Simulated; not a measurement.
# P2K4Be, PBE: a self-consistent calculation at fixed positions

Program: an electronic-structure code (development build), plane waves with its own PAW datasets. The cell is strained, with displaced atoms. It was generated, and needn't be a real material.

## Input

Lengths are in Å, energies in eV and positions fractional. Keys for the starting density, mixing and convergence are left out.

```yaml
crystal:
  lattice:
    - [5.37745, -0.081709, -0.126219]
    - [-2.759487, 4.828959, 0.070336]
    - [-0.142049, -3.179557, 8.530049]
  atoms:
    - { symbol: P, position: [0.118079, 0.202569, 0.240763] }
    - { symbol: P, position: [0.982684, 0.906839, 0.787943] }
    - { symbol: K, position: [0.34301, 0.700545, 0.108477] }
    - { symbol: K, position: [0.625283, 0.271212, 0.867828] }
    - { symbol: K, position: [0.183233, 0.385671, 0.625004] }
    - { symbol: K, position: [0.767858, 0.595268, 0.381166] }
    - { symbol: Be, position: [0.012802, 0.009945, 0.001682] }
kpoints:
  mp_grid: { grid: [4, 4, 2], shift: [0.0, 0.0, 0.0] }
magnetization:
  spin_polarized: false
scf:
  occupations: { method: fermi_dirac }
  lower_state_search: "off"
hamiltonian:
  pseudopotentials: { kind: paw }
  xc: pbe
basis:
  ecutwfc: 420
```

## Result

- Free energy: -7757.3772 eV per cell, -1108.1967 eV per atom (its zero depends on the PAW datasets)
- Energy extrapolated to zero smearing: -7757.3766 eV per cell
- Valence electrons: 48
- k-points at the start of the run: 20
- Spin: not polarised

Electrons near each atom are the smooth valence density's integral over a sphere (radii in Å: P 1.39, K 1.40, Be 1.31). The spheres may overlap, only waves up to 11 Å⁻¹ are summed, and the values aren't ionic charges.

| Atom | Electrons |
|---|---|
| P 1 | 4.44 |
| P 2 | 4.59 |
| K 3 | 7.87 |
| K 4 | 7.88 |
| K 5 | 7.84 |
| K 6 | 7.85 |
| Be 7 | 2.34 |

Long-wave Fourier components of the smooth valence density, as its integral over the cell times exp(-iG·r), in electrons:

| h k l | d, Å | Re | Im |
|---|---|---|---|
| 0 0 1 | 8.528 | 3.23 | 0.90 |
| 0 1 -1 | 4.703 | -1.80 | -1.69 |
| 1 -1 0 | 4.701 | 4.38 | 0.54 |
| 1 0 0 | 4.522 | 2.34 | -2.39 |
| 0 1 0 | 4.486 | -8.29 | -2.32 |
| 1 0 -1 | 4.404 | -5.47 | -2.84 |
| 1 -1 1 | 4.391 | -5.61 | -1.03 |
| 0 0 2 | 4.264 | -4.07 | 1.27 |
| 1 -1 -1 | 3.889 | -8.78 | 1.01 |
| 0 1 -2 | 3.829 | -6.00 | 1.66 |
| 1 0 1 | 3.682 | -6.49 | -0.74 |
| 0 1 1 | 3.499 | 14.7 | 2.77 |
| 1 0 -2 | 3.499 | 16.5 | 2.09 |
| 1 -1 2 | 3.410 | 16.3 | 2.41 |

This state isn't known to be the ground state.
